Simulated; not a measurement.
# BaSm2NiO5, a composed functional: a self-consistent calculation at fixed positions

Program: an electronic-structure code (development build), plane waves with its own PAW datasets. The cell is a slab in vacuum. It was generated, and needn't be a real material.

## Input

Lengths are in Å, energies in eV and positions fractional. Keys for the starting density, mixing and convergence are left out.

```yaml
crystal:
  lattice:
    - [6.741171, 0.0, 0.0]
    - [-1.321925, 6.398939, 0.0]
    - [0.0, 0.0, 18.71120949]
  atoms:
    - { symbol: Ba, position: [0.239354, 0.166187, 0.53140847] }
    - { symbol: Sm, position: [0.514987, 0.740175, 0.51854197] }
    - { symbol: Sm, position: [0.977037, 0.593155, 0.54572685] }
    - { symbol: Ni, position: [0.75137, 0.171542, 0.53200608] }
    - { symbol: O, position: [0.954303, 0.334748, 0.45427315] }
    - { symbol: O, position: [0.633882, 0.448234, 0.5237625] }
    - { symbol: O, position: [0.20407, 0.762873, 0.46408726] }
    - { symbol: O, position: [0.851406, 0.892661, 0.5411745] }
    - { symbol: O, position: [0.581372, 0.050962, 0.45967041] }
kpoints:
  mp_grid: { grid: [3, 3, 1], shift: [0.5, 0.5, 0.0] }
magnetization:
  spin_polarized: false
scf:
  occupations: { method: fermi_dirac }
  lower_state_search: "off"
hamiltonian:
  pseudopotentials: { kind: paw }
  xc: { exchange: { b88: 0.23, slater: 0.77 }, correlation: pbe }
efield:
  axis: 3
  dipole_correction: true
basis:
  ecutwfc: 420
```

## Result

- Free energy: -30384.0616 eV per cell, -3376.0068 eV per atom (its zero depends on the PAW datasets)
- Energy extrapolated to zero smearing: -30383.2921 eV per cell
- Valence electrons: 90
- k-points at the start of the run: 5
- Spin: not polarised

Electrons near each atom are the smooth valence density's integral over a sphere (radii in Å: Ba 1.40, Sm 1.40, Ni 1.38, O 0.95). The spheres may overlap, only waves up to 11 Å⁻¹ are summed, and the values aren't ionic charges.

| Atom | Electrons |
|---|---|
| Ba 1 | 7.32 |
| Sm 2 | 13.82 |
| Sm 3 | 13.81 |
| Ni 4 | 17.78 |
| O 5 | 5.36 |
| O 6 | 5.53 |
| O 7 | 5.44 |
| O 8 | 5.53 |
| O 9 | 5.46 |

Long-wave Fourier components of the smooth valence density, as its integral over the cell times exp(-iG·r), in electrons:

| h k l | d, Å | Re | Im |
|---|---|---|---|
| 0 0 1 | 18.711 | -86.5 | 9.34 |
| 0 0 2 | 9.356 | 76.8 | -17.3 |
| 1 0 0 | 6.602 | 2.43 | 20.4 |
| 0 1 0 | 6.399 | 1.76 | 0.35 |
| 0 0 3 | 6.237 | -62.7 | 23.0 |
| 1 0 1 | 6.226 | -6.31 | -18.0 |
| 1 0 -1 | 6.226 | 2.79 | -21.7 |
| 0 1 1 | 6.055 | -2.48 | -1.57 |
| 0 1 -1 | 6.055 | -1.17 | 0.85 |
| 1 0 2 | 5.394 | 8.69 | 14.8 |
| 1 0 -2 | 5.394 | -8.87 | 21.4 |
| 0 1 2 | 5.282 | 3.06 | 2.59 |
| 0 1 -2 | 5.282 | 0.88 | -1.80 |
| 1 -1 0 | 5.144 | -22.9 | 7.94 |

This state isn't known to be the ground state.
